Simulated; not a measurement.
# CrS2Li, PBE with spin-orbit coupling: a self-consistent calculation at fixed positions

Program: an electronic-structure code (development build), plane waves with its own PAW datasets. The cell is strained, with displaced atoms. It was generated, and needn't be a real material.

## Input

Lengths are in Å, energies in eV and positions fractional. Keys for the starting density, mixing and convergence are left out.

```yaml
crystal:
  lattice:
    - [1.671389, 2.908883, 0.006458]
    - [-1.691017, 2.920215, 0.02428]
    - [-0.031044, 0.030912, 5.926345]
  atoms:
    - { symbol: Cr, position: [0.995434, 0.988097, 0.005438], spin: 3, spin_axis: [0.4982, 0.86706, 0.00192] }
    - { symbol: S, position: [0.318859, 0.304654, 0.207741] }
    - { symbol: S, position: [0.657917, 0.615088, 0.764761] }
    - { symbol: Li, position: [0.135851, 0.955569, 0.481981] }
kpoints:
  mp_grid: { grid: [6, 6, 3], shift: [0.0, 0.0, 0.5] }
magnetization:
  noncollinear: true
  spin_orbit: true
scf:
  occupations: { method: gaussian, width: 0.0985 }
hamiltonian:
  pseudopotentials: { kind: paw_fr }
  xc: pbe
basis:
  ecutwfc: 420
```

## Result

- Free energy: -5390.2230 eV per cell, -1347.5558 eV per atom (its zero depends on the PAW datasets)
- Energy extrapolated to zero smearing: -5390.2229 eV per cell
- Valence electrons: 29
- k-points at the start of the run: 108
- Spin: spinor wavefunctions
- Total spin moment of the cell: about (1.5, 2.6, 0.0) μB

Electrons near each atom are the smooth valence density's integral over a sphere (radii in Å: Cr 1.40, S 1.32, Li 1.40). The spheres may overlap, only waves up to 11 Å⁻¹ are summed, and the values aren't ionic charges. The spin moments are the program's own, under a smooth weight round each atom that overlaps its neighbours', so an atom can show some of a neighbour's spin and they needn't add up to the total.

| Atom | Electrons | Spin moment (x, y, z), μB |
|---|---|---|
| Cr 1 | 13.76 | 1.26, 2.19, 0.01 |
| S 2 | 5.64 | 0.07, 0.11, 0.00 |
| S 3 | 5.50 | 0.04, 0.08, 0.00 |
| Li 4 | 3.05 | 0.01, 0.02, 0.00 |

Long-wave Fourier components of the smooth valence density, as the integral over the cell of the density times exp(-iG·r), in electrons:

| h k l | d, Å | Re | Im |
|---|---|---|---|
| 0 0 1 | 5.926 | 11.6 | -0.53 |
| 0 0 2 | 2.963 | 6.24 | -1.08 |
| 0 1 0 | 2.921 | 8.18 | 0.46 |
| 1 1 0 | 2.914 | 8.50 | -0.80 |
| 1 0 0 | 2.904 | 7.92 | -1.34 |
| 0 1 1 | 2.635 | 3.37 | -1.61 |
| 1 1 1 | 2.626 | 9.95 | 2.69 |
| 1 0 -1 | 2.612 | 10.6 | 1.95 |
| 0 1 -1 | 2.605 | 9.56 | 1.11 |
| 1 1 -1 | 2.604 | 3.35 | 1.33 |
| 1 0 1 | 2.604 | 3.45 | 0.51 |
| 0 1 2 | 2.095 | 8.70 | 0.95 |
| 1 1 2 | 2.089 | 9.64 | 0.38 |
| 1 0 -2 | 2.078 | 9.01 | -0.81 |

This state isn't known to be the ground state.
